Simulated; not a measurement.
# ThGe, PBE: a self-consistent calculation at fixed positions

Program: an electronic-structure code (development build), plane waves with its own PAW datasets. The cell matches entry 1539175 of the Crystallography Open Database, at 1.042 times its volume per atom.

## Input

Lengths are in Å, energies in eV and positions fractional. Keys for the starting density, mixing and convergence are left out.

```yaml
crystal:
  lattice:
    - [0.0, 3.058649, 3.058649]
    - [3.058649, 0.0, 3.058649]
    - [3.058649, 3.058649, 0.0]
  atoms:
    - { symbol: Th, position: [0.5, 0.5, 0.5] }
    - { symbol: Ge, position: [0.0, 0.0, 0.0] }
kpoints:
  mp_grid: { grid: [5, 5, 5], shift: [0.0, 0.0, 0.0] }
magnetization:
  spin_polarized: false
scf:
  occupations: { method: fermi_dirac }
  lower_state_search: "off"
hamiltonian:
  pseudopotentials: { kind: paw }
  xc: pbe
basis:
  ecutwfc: 420
```

## Result

- Free energy: -17530.1749 eV per cell, -8765.0874 eV per atom (its zero depends on the PAW datasets)
- Energy extrapolated to zero smearing: -17530.1557 eV per cell
- Valence electrons: 26
- k-points at the start of the run: 10
- Spin: not polarised

Electrons near each atom are the smooth valence density's integral over a sphere (radii in Å: Th 1.40, Ge 1.40). The spheres may overlap, only waves up to 11 Å⁻¹ are summed, and the values aren't ionic charges.

| Atom | Electrons |
|---|---|
| Th 1 | 8.46 |
| Ge 2 | 13.04 |

Long-wave Fourier components of the smooth valence density, as its integral over the cell times exp(-iG·r), in electrons:

| h k l | d, Å | Re | Im |
|---|---|---|---|
| 0 0 1 | 3.532 | 5.58 | 0.00 |
| 0 1 0 | 3.532 | 5.58 | 0.00 |
| 1 0 0 | 3.532 | 5.58 | 0.00 |
| 1 1 1 | 3.532 | 5.58 | 0.00 |
| 0 1 1 | 3.059 | 13.7 | 0.00 |
| 1 0 1 | 3.059 | 13.7 | 0.00 |
| 1 1 0 | 3.059 | 13.7 | 0.00 |
| 0 1 -1 | 2.163 | 9.22 | 0.00 |
| 1 0 -1 | 2.163 | 9.22 | 0.00 |
| 1 1 2 | 2.163 | 9.22 | 0.00 |
| 1 2 1 | 2.163 | 9.22 | 0.00 |
| 1 -1 0 | 2.163 | 9.22 | 0.00 |
| 2 1 1 | 2.163 | 9.22 | 0.00 |
| 1 1 -1 | 1.844 | 6.09 | 0.00 |

This state isn't known to be the ground state.
